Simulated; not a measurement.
# O6RhSr2Mo, PBE: a self-consistent calculation at fixed positions

Program: an electronic-structure code (development build), plane waves with its own PAW datasets. The cell is a known structure type with other elements put in, then strained and with its atoms displaced. It was generated, and needn't be a real material.

## Input

Lengths are in Å, energies in eV and positions fractional. Keys for the starting density, mixing and convergence are left out.

```yaml
crystal:
  lattice:
    - [0.125001, 3.98674, 3.78987]
    - [3.807322, 0.080182, 3.834689]
    - [3.871294, 4.095531, 0.01621]
  atoms:
    - { symbol: O, position: [0.74872, 0.250246, 0.254835] }
    - { symbol: O, position: [0.237492, 0.75088, 0.26086] }
    - { symbol: O, position: [0.257939, 0.762835, 0.727054] }
    - { symbol: O, position: [0.730367, 0.252324, 0.770534] }
    - { symbol: O, position: [0.256878, 0.259158, 0.74206] }
    - { symbol: O, position: [0.757131, 0.764493, 0.21621] }
    - { symbol: Rh, position: [0.488101, 0.511662, 0.539301] }
    - { symbol: Sr, position: [0.239311, 0.279739, 0.236876] }
    - { symbol: Sr, position: [0.730771, 0.778032, 0.752778] }
    - { symbol: Mo, position: [0.006776, 0.97537, 0.01327] }
kpoints:
  mp_grid: { grid: [4, 4, 4], shift: [0.5, 0.5, 0.0] }
magnetization:
  spin_polarized: false
scf:
  occupations: { method: fermi_dirac }
  lower_state_search: "off"
hamiltonian:
  pseudopotentials: { kind: paw }
  xc: pbe
basis:
  ecutwfc: 420
```

## Result

- Free energy: -21854.8613 eV per cell, -2185.4861 eV per atom (its zero depends on the PAW datasets)
- Energy extrapolated to zero smearing: -21854.7801 eV per cell
- Valence electrons: 87
- k-points at the start of the run: 32
- Spin: not polarised

Electrons near each atom are the smooth valence density's integral over a sphere (radii in Å: O 0.95, Rh 1.40, Sr 1.40, Mo 1.40). The spheres may overlap, only waves up to 11 Å⁻¹ are summed, and the values aren't ionic charges.

| Atom | Electrons |
|---|---|
| O 1 | 5.74 |
| O 2 | 5.75 |
| O 3 | 6.04 |
| O 4 | 5.79 |
| O 5 | 5.80 |
| O 6 | 5.88 |
| Rh 7 | 17.87 |
| Sr 8 | 8.13 |
| Sr 9 | 8.12 |
| Mo 10 | 13.98 |

Long-wave Fourier components of the smooth valence density, as its integral over the cell times exp(-iG·r), in electrons:

| h k l | d, Å | Re | Im |
|---|---|---|---|
| 1 1 1 | 4.538 | -3.73 | 3.46 |
| 0 0 1 | 4.509 | -1.83 | 2.46 |
| 0 1 0 | 4.417 | -2.78 | 2.38 |
| 1 0 0 | 4.347 | -4.01 | -1.42 |
| 1 0 1 | 3.997 | 19.9 | -3.73 |
| 1 1 0 | 3.804 | 20.0 | 3.59 |
| 0 1 1 | 3.773 | 19.3 | -2.12 |
| 1 1 2 | 2.813 | 15.7 | -3.61 |
| 0 1 -1 | 2.767 | 16.2 | 1.74 |
| 2 1 1 | 2.745 | 16.4 | -2.21 |
| 1 2 1 | 2.701 | 15.4 | -2.94 |
| 1 -1 0 | 2.679 | 15.4 | 1.41 |
| 1 0 -1 | 2.657 | 15.3 | 7.48 |
| 1 0 2 | 2.421 | -2.79 | 2.36 |

This state isn't known to be the ground state.
